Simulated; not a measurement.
# CaPb3, HSE06: a self-consistent calculation at fixed positions

Program: an electronic-structure code (development build), plane waves with its own PAW datasets. The cell matches entry 5910096 of the Crystallography Open Database, at 1.005 times its volume per atom.

## Input

Lengths are in Å, energies in eV and positions fractional. Keys for the starting density, mixing and convergence are left out.

```yaml
crystal:
  lattice:
    - [4.898608, 0.0, 0.0]
    - [0.0, 4.898608, 0.0]
    - [0.0, 0.0, 4.898608]
  atoms:
    - { symbol: Ca, position: [0.0, 0.0, 0.0] }
    - { symbol: Pb, position: [0.0, 0.5, 0.5] }
    - { symbol: Pb, position: [0.5, 0.0, 0.5] }
    - { symbol: Pb, position: [0.5, 0.5, 0.0] }
kpoints:
  mp_grid: { grid: [2, 2, 2], shift: [0, 0, 0] }
magnetization:
  spin_polarized: false
scf:
  occupations: { method: fermi_dirac }
hamiltonian:
  pseudopotentials: { kind: paw }
  xc: hse06
basis:
  ecutwfc: 420
```

## Result

The hybrid ran on the mesh above. Its free energy and density were then corrected to a 4×4×4 mesh, by adding the change that a PBE run showed between the two meshes.

- Free energy: -37548.9858 eV per cell, -9387.2465 eV per atom (its zero depends on the PAW datasets)
- Valence electrons: 52
- k-points at the start of the run: 4
- Spin: not polarised

Electrons near each atom are the smooth valence density's integral over a sphere (radii in Å: Ca 1.40, Pb 1.40). The spheres may overlap, only waves up to 11 Å⁻¹ are summed, and the values aren't ionic charges.

| Atom | Electrons |
|---|---|
| Ca 1 | 8.38 |
| Pb 2 | 12.01 |
| Pb 3 | 12.01 |
| Pb 4 | 12.01 |

Long-wave Fourier components of the smooth valence density, as its integral over the cell times exp(-iG·r), in electrons:

| h k l | d, Å | Re | Im |
|---|---|---|---|
| 0 0 1 | 4.899 | -3.18 | 0.00 |
| 0 1 0 | 4.899 | -3.18 | 0.00 |
| 1 0 0 | 4.899 | -3.18 | 0.00 |
| 0 1 1 | 3.464 | -2.43 | 0.00 |
| 0 1 -1 | 3.464 | -2.43 | 0.00 |
| 1 0 1 | 3.464 | -2.43 | 0.00 |
| 1 0 -1 | 3.464 | -2.43 | 0.00 |
| 1 1 0 | 3.464 | -2.43 | 0.00 |
| 1 -1 0 | 3.464 | -2.43 | 0.00 |
| 1 1 1 | 2.828 | 26.2 | 0.00 |
| 1 1 -1 | 2.828 | 26.2 | 0.00 |
| 1 -1 1 | 2.828 | 26.2 | 0.00 |
| 1 -1 -1 | 2.828 | 26.2 | 0.00 |
| 0 0 2 | 2.449 | 22.1 | 0.00 |

This state isn't known to be the ground state.
